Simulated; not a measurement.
# LaO2, r2SCAN: a self-consistent calculation at fixed positions

Program: an electronic-structure code (development build), plane waves with its own PAW datasets. The cell is a crystal's, with a point defect. It was generated, and needn't be a real material.

## Input

Lengths are in Å, energies in eV and positions fractional. Keys for the starting density, mixing and convergence are left out.

```yaml
crystal:
  lattice:
    - [3.728125, 0.050635, 0.005804]
    - [-1.820211, 3.130218, 0.026994]
    - [-1.839663, 1.084716, 6.061759]
  atoms:
    - { symbol: La, position: [0.455508, 0.517435, 0.47612] }
    - { symbol: O, position: [0.214801, 0.693944, 0.706611] }
    - { symbol: O, position: [0.787711, 0.247073, 0.240344] }
kpoints:
  mp_grid: { grid: [6, 6, 3], shift: [0.5, 0.5, 0.5] }
magnetization:
  spin_polarized: false
scf:
  occupations: { method: fermi_dirac }
  lower_state_search: "off"
hamiltonian:
  pseudopotentials: { kind: paw }
  xc: r2scan
basis:
  ecutwfc: 500
```

## Result

- Free energy: -7402.5389 eV per cell, -2467.5130 eV per atom (its zero depends on the PAW datasets)
- Energy extrapolated to zero smearing: -7402.4372 eV per cell
- Valence electrons: 23
- k-points at the start of the run: 54
- Spin: not polarised

Electrons near each atom are the smooth valence density's integral over a sphere (radii in Å: La 1.40, O 0.95). The spheres may overlap, only waves up to 11 Å⁻¹ are summed, and the values aren't ionic charges.

| Atom | Electrons |
|---|---|
| La 1 | 8.19 |
| O 2 | 5.49 |
| O 3 | 5.47 |

Long-wave Fourier components of the smooth valence density, as its integral over the cell times exp(-iG·r), in electrons:

| h k l | d, Å | Re | Im |
|---|---|---|---|
| 0 0 1 | 6.054 | -9.08 | -1.39 |
| 1 0 0 | 3.204 | -2.10 | -1.25 |
| 1 -1 -1 | 3.128 | -3.75 | -1.16 |
| 0 1 0 | 3.098 | -5.69 | 0.19 |
| 1 0 -1 | 3.047 | -4.82 | 2.11 |
| 0 0 2 | 3.027 | -4.30 | -1.64 |
| 0 1 1 | 2.997 | -4.09 | -2.82 |
| 1 -1 0 | 2.987 | -5.08 | 3.25 |
| 1 0 1 | 2.657 | 10.6 | 2.56 |
| 1 -1 -2 | 2.609 | 10.0 | -3.78 |
| 0 1 -1 | 2.568 | 10.9 | -0.62 |
| 1 0 -2 | 2.407 | -2.57 | 0.06 |
| 0 1 2 | 2.404 | -0.04 | 0.94 |
| 1 -1 1 | 2.380 | -0.82 | -1.35 |

This state isn't known to be the ground state.
